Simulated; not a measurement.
# AgTaS2, r2SCAN: a self-consistent calculation at fixed positions

Program: an electronic-structure code (development build), plane waves with its own PAW datasets. The cell is a known structure type with other elements put in, then strained and with its atoms displaced. It was generated, and needn't be a real material.

## Input

Lengths are in Å, energies in eV and positions fractional. Keys for the starting density, mixing and convergence are left out.

```yaml
crystal:
  lattice:
    - [3.532597, -0.002, 0.049291]
    - [-1.768031, 2.987935, -0.017781]
    - [0.096329, 0.015491, 6.92175]
  atoms:
    - { symbol: Ag, position: [0.34415, 0.664474, 0.548252] }
    - { symbol: Ta, position: [0.013232, 0.017434, 0.995271] }
    - { symbol: S, position: [0.340853, 0.673506, 0.194699] }
    - { symbol: S, position: [0.665918, 0.329902, 0.81715] }
kpoints:
  mp_grid: { grid: [6, 6, 3], shift: [0.0, 0.0, 0.0] }
magnetization:
  spin_polarized: false
scf:
  occupations: { method: fermi_dirac, width: 0.0127 }
  lower_state_search: "off"
hamiltonian:
  pseudopotentials: { kind: paw }
  xc: r2scan
basis:
  ecutwfc: 500
```

## Result

- Free energy: -19361.8279 eV per cell, -4840.4570 eV per atom (its zero depends on the PAW datasets)
- Energy extrapolated to zero smearing: -19361.8274 eV per cell
- Valence electrons: 44
- k-points at the start of the run: 56
- Spin: not polarised

Electrons near each atom are the smooth valence density's integral over a sphere (radii in Å: Ag 1.40, Ta 1.40, S 1.32). The spheres may overlap, only waves up to 11 Å⁻¹ are summed, and the values aren't ionic charges.

| Atom | Electrons |
|---|---|
| Ag 1 | 17.99 |
| Ta 2 | 11.56 |
| S 3 | 5.66 |
| S 4 | 5.82 |

Long-wave Fourier components of the smooth valence density, as its integral over the cell times exp(-iG·r), in electrons:

| h k l | d, Å | Re | Im |
|---|---|---|---|
| 0 0 1 | 6.920 | -1.59 | 5.34 |
| 0 0 2 | 3.460 | 14.3 | -7.07 |
| 1 -1 0 | 3.042 | -1.49 | 11.7 |
| 1 0 0 | 3.038 | -3.27 | -11.1 |
| 0 1 0 | 2.987 | -2.41 | 10.1 |
| 1 0 1 | 2.809 | 10.8 | 7.47 |
| 1 -1 1 | 2.807 | 10.6 | -11.7 |
| 1 -1 -1 | 2.763 | 9.50 | -8.87 |
| 1 0 -1 | 2.756 | 11.9 | 10.7 |
| 0 1 1 | 2.747 | 11.5 | -12.1 |
| 0 1 -1 | 2.738 | 10.2 | -8.83 |
| 1 0 2 | 2.313 | -5.54 | -3.75 |
| 1 -1 2 | 2.309 | 8.91 | 10.1 |
| 0 0 3 | 2.307 | -4.40 | 8.62 |

This state isn't known to be the ground state.
